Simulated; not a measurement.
# Zr3Cd2, r2SCAN: a self-consistent calculation at fixed positions

Program: an electronic-structure code (development build), plane waves with its own PAW datasets. The cell is strained, with displaced atoms. It was generated, and needn't be a real material.

## Input

Lengths are in Å, energies in eV and positions fractional. Keys for the starting density, mixing and convergence are left out.

```yaml
crystal:
  lattice:
    - [8.190973, 0.289948, 0.041153]
    - [0.240517, 6.520076, -0.09134]
    - [0.02775, -0.074249, 5.49834]
  atoms:
    - { symbol: Zr, position: [0.502478, 0.000706, 0.000662] }
    - { symbol: Cd, position: [0.499663, 0.498961, 0.496719] }
    - { symbol: Zr, position: [0.997868, 0.001908, 0.503933] }
    - { symbol: Cd, position: [0.499136, 0.002385, 0.500775] }
    - { symbol: Zr, position: [0.00171, 0.996598, 0.999465] }
kpoints:
  mp_grid: { grid: [3, 3, 4], shift: [0.0, 0.5, 0.0] }
magnetization:
  spin_polarized: false
scf:
  occupations: { method: fermi_dirac }
  lower_state_search: "off"
hamiltonian:
  pseudopotentials: { kind: paw }
  xc: r2scan
basis:
  ecutwfc: 500
```

## Result

- Free energy: -29109.9486 eV per cell, -5821.9897 eV per atom (its zero depends on the PAW datasets)
- Energy extrapolated to zero smearing: -29109.7598 eV per cell
- Valence electrons: 76
- k-points at the start of the run: 19
- Spin: not polarised

Electrons near each atom are the smooth valence density's integral over a sphere (radii in Å: Zr 1.40, Cd 1.40). The spheres may overlap, only waves up to 11 Å⁻¹ are summed, and the values aren't ionic charges.

| Atom | Electrons |
|---|---|
| Zr 1 | 9.74 |
| Cd 2 | 18.51 |
| Zr 3 | 9.95 |
| Cd 4 | 18.80 |
| Zr 5 | 9.92 |

Long-wave Fourier components of the smooth valence density, as its integral over the cell times exp(-iG·r), in electrons:

| h k l | d, Å | Re | Im |
|---|---|---|---|
| 1 0 0 | 8.174 | -26.9 | 0.05 |
| 0 1 0 | 6.506 | 30.1 | -0.35 |
| 0 0 1 | 5.497 | -25.7 | -0.03 |
| 1 1 0 | 5.280 | 9.21 | 0.61 |
| 1 -1 0 | 4.920 | 8.92 | -0.38 |
| 1 0 1 | 4.586 | 25.0 | 0.62 |
| 1 0 -1 | 4.537 | 24.9 | -0.49 |
| 0 1 -1 | 4.258 | 7.90 | -0.05 |
| 0 1 1 | 4.142 | 7.74 | 1.16 |
| 2 0 0 | 4.087 | 54.7 | 0.05 |
| 1 1 -1 | 3.837 | -7.23 | 0.08 |
| 1 1 1 | 3.779 | -7.14 | -0.22 |
| 1 -1 1 | 3.718 | -7.12 | -0.09 |
| 1 -1 -1 | 3.615 | -6.94 | 0.21 |

This state isn't known to be the ground state.
